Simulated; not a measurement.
# CsCrP2S7, a composed functional: a self-consistent calculation at fixed positions

Program: an electronic-structure code (development build), plane waves with its own PAW datasets. The cell matches entry 2228057 of the Crystallography Open Database, at 1.023 times its volume per atom.

## Input

Lengths are in Å, energies in eV and positions fractional. Keys for the starting density, mixing and convergence are left out.

```yaml
crystal:
  lattice:
    - [4.3266248, 4.81004262, 0.0]
    - [4.3266248, -4.81004262, 0.0]
    - [0.89640398, 0.0, -6.74340152]
  atoms:
    - { symbol: Cs, position: [0.89716, 0.10284, 0.0] }
    - { symbol: Cr, position: [0.48837, 0.51163, 0.5] }
    - { symbol: P, position: [0.94007, 0.66113, 0.5753] }
    - { symbol: P, position: [0.33887, 0.05993, 0.4247] }
    - { symbol: S, position: [0.67587, 0.64289, 0.7663] }
    - { symbol: S, position: [0.35711, 0.32413, 0.2337] }
    - { symbol: S, position: [0.84387, 0.52393, 0.3352] }
    - { symbol: S, position: [0.47607, 0.15613, 0.6648] }
    - { symbol: S, position: [0.17438, 0.54942, 0.7166] }
    - { symbol: S, position: [0.45058, 0.82562, 0.2834] }
    - { symbol: S, position: [0.0073, 0.9927, 0.5] }
kpoints:
  mp_grid: { grid: [3, 3, 3], shift: [0.0, 0.0, 0.0] }
magnetization:
  spin_polarized: true
scf:
  occupations: { method: methfessel_paxton, width: 0.0443 }
hamiltonian:
  pseudopotentials: { kind: paw }
  xc:
    exchange: { pbe: { weight: 1.0, kappa: 0.568, mu: 0.1259 } }
    correlation: { pbesol: 1.0 }
basis:
  ecutwfc: 420
```

## Result

- Free energy: -16610.8998 eV per cell, -1510.0818 eV per atom (its zero depends on the PAW datasets)
- Energy extrapolated to zero smearing: -16610.8998 eV per cell
- Valence electrons: 75
- k-points at the start of the run: 10
- Spin: collinear
- Total spin moment of the cell: about 3.0 μB

Electrons near each atom are the smooth valence density's integral over a sphere (radii in Å: Cs 1.40, Cr 1.40, P 1.39, S 1.32). The spheres may overlap, only waves up to 11 Å⁻¹ are summed, and the values aren't ionic charges. The spin moments are the program's own, from other spheres that don't overlap.

| Atom | Electrons | Spin moment, μB |
|---|---|---|
| Cs 1 | 6.67 | 0.00 |
| Cr 2 | 13.32 | 2.63 |
| P 3 | 5.51 | 0.01 |
| P 4 | 5.51 | 0.01 |
| S 5 | 5.42 | -0.01 |
| S 6 | 5.42 | -0.01 |
| S 7 | 5.41 | -0.01 |
| S 8 | 5.41 | -0.01 |
| S 9 | 5.44 | -0.01 |
| S 10 | 5.44 | -0.01 |
| S 11 | 5.44 | 0.01 |

Long-wave Fourier components of the smooth valence density, as its integral over the cell times exp(-iG·r), in electrons:

| h k l | d, Å | Re | Im |
|---|---|---|---|
| 0 0 1 | 6.743 | -24.2 | 0.00 |
| 0 1 0 | 6.402 | -10.6 | 0.91 |
| 1 0 0 | 6.402 | -10.6 | -0.91 |
| 0 1 1 | 4.889 | 8.82 | -8.54 |
| 1 0 1 | 4.889 | 8.82 | 8.54 |
| 1 -1 0 | 4.810 | 14.7 | -3.05 |
| 0 1 -1 | 4.431 | 13.9 | -2.09 |
| 1 0 -1 | 4.431 | 13.9 | 2.09 |
| 1 1 0 | 4.289 | 5.38 | 0.00 |
| 1 -1 1 | 3.916 | -8.83 | 9.71 |
| 1 -1 -1 | 3.916 | -8.83 | 9.71 |
| 1 1 1 | 3.856 | -10.1 | 0.00 |
| 1 1 -1 | 3.421 | 1.01 | 0.00 |
| 0 0 2 | 3.372 | 4.33 | 0.00 |

This state isn't known to be the ground state.
